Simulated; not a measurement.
# RePdO6Sr2, PBE: a self-consistent calculation at fixed positions

Program: an electronic-structure code (development build), plane waves with its own PAW datasets. The cell is a known structure type with other elements put in, at an estimated volume. It was generated, and needn't be a real material.

## Input

Lengths are in Å, energies in eV and positions fractional. Keys for the starting density, mixing and convergence are left out.

```yaml
crystal:
  lattice:
    - [0.0, 5.599578, 0.0]
    - [5.599578, 0.0, 0.0]
    - [2.799789, 2.799789, -3.997773]
  atoms:
    - { symbol: Re, position: [0.5, 0.5, 0.0] }
    - { symbol: Pd, position: [0.0, 0.0, 0.0] }
    - { symbol: O, position: [0.2277, 0.2861, 0.0] }
    - { symbol: O, position: [0.2861, 0.7723, 0.0] }
    - { symbol: O, position: [0.7723, 0.7139, 0.0] }
    - { symbol: O, position: [0.7139, 0.2277, 0.0] }
    - { symbol: O, position: [0.2571, 0.2571, 0.4858] }
    - { symbol: O, position: [0.7429, 0.7429, 0.5142] }
    - { symbol: Sr, position: [0.75, 0.25, 0.5] }
    - { symbol: Sr, position: [0.25, 0.75, 0.5] }
kpoints:
  mp_grid: { grid: [4, 4, 5], shift: [0.0, 0.0, 0.5] }
magnetization:
  spin_polarized: false
scf:
  occupations: { method: fermi_dirac }
  lower_state_search: "off"
hamiltonian:
  pseudopotentials: { kind: paw }
  xc: pbe
basis:
  ecutwfc: 420
```

## Result

- Free energy: -28336.9950 eV per cell, -2833.6995 eV per atom (its zero depends on the PAW datasets)
- Energy extrapolated to zero smearing: -28336.8758 eV per cell
- Valence electrons: 89
- k-points at the start of the run: 42
- Spin: not polarised

Electrons near each atom are the smooth valence density's integral over a sphere (radii in Å: Re 1.40, Pd 1.40, O 0.95, Sr 1.40). The spheres may overlap, only waves up to 11 Å⁻¹ are summed, and the values aren't ionic charges.

| Atom | Electrons |
|---|---|
| Re 1 | 14.57 |
| Pd 2 | 17.76 |
| O 3 | 5.74 |
| O 4 | 5.74 |
| O 5 | 5.74 |
| O 6 | 5.74 |
| O 7 | 5.73 |
| O 8 | 5.73 |
| Sr 9 | 8.03 |
| Sr 10 | 8.03 |

Long-wave Fourier components of the smooth valence density, as its integral over the cell times exp(-iG·r), in electrons:

| h k l | d, Å | Re | Im |
|---|---|---|---|
| 0 1 0 | 4.587 | 2.13 | 0.00 |
| 0 1 1 | 4.587 | 2.13 | 0.00 |
| 1 0 0 | 4.587 | 2.13 | 0.00 |
| 1 0 1 | 4.587 | 2.13 | 0.00 |
| 0 0 1 | 3.998 | 22.1 | 0.00 |
| 1 1 1 | 3.959 | 21.3 | 0.00 |
| 1 -1 0 | 3.959 | 21.3 | 0.00 |
| 1 1 0 | 2.813 | 17.9 | 0.00 |
| 1 1 2 | 2.813 | 17.9 | 0.00 |
| 1 -1 1 | 2.813 | 17.8 | 0.00 |
| 1 -1 -1 | 2.813 | 17.8 | 0.00 |
| 0 2 1 | 2.800 | 19.5 | 0.00 |
| 2 0 1 | 2.800 | 19.5 | 0.00 |
| 0 1 2 | 2.406 | 3.66 | 0.00 |

This state isn't known to be the ground state.
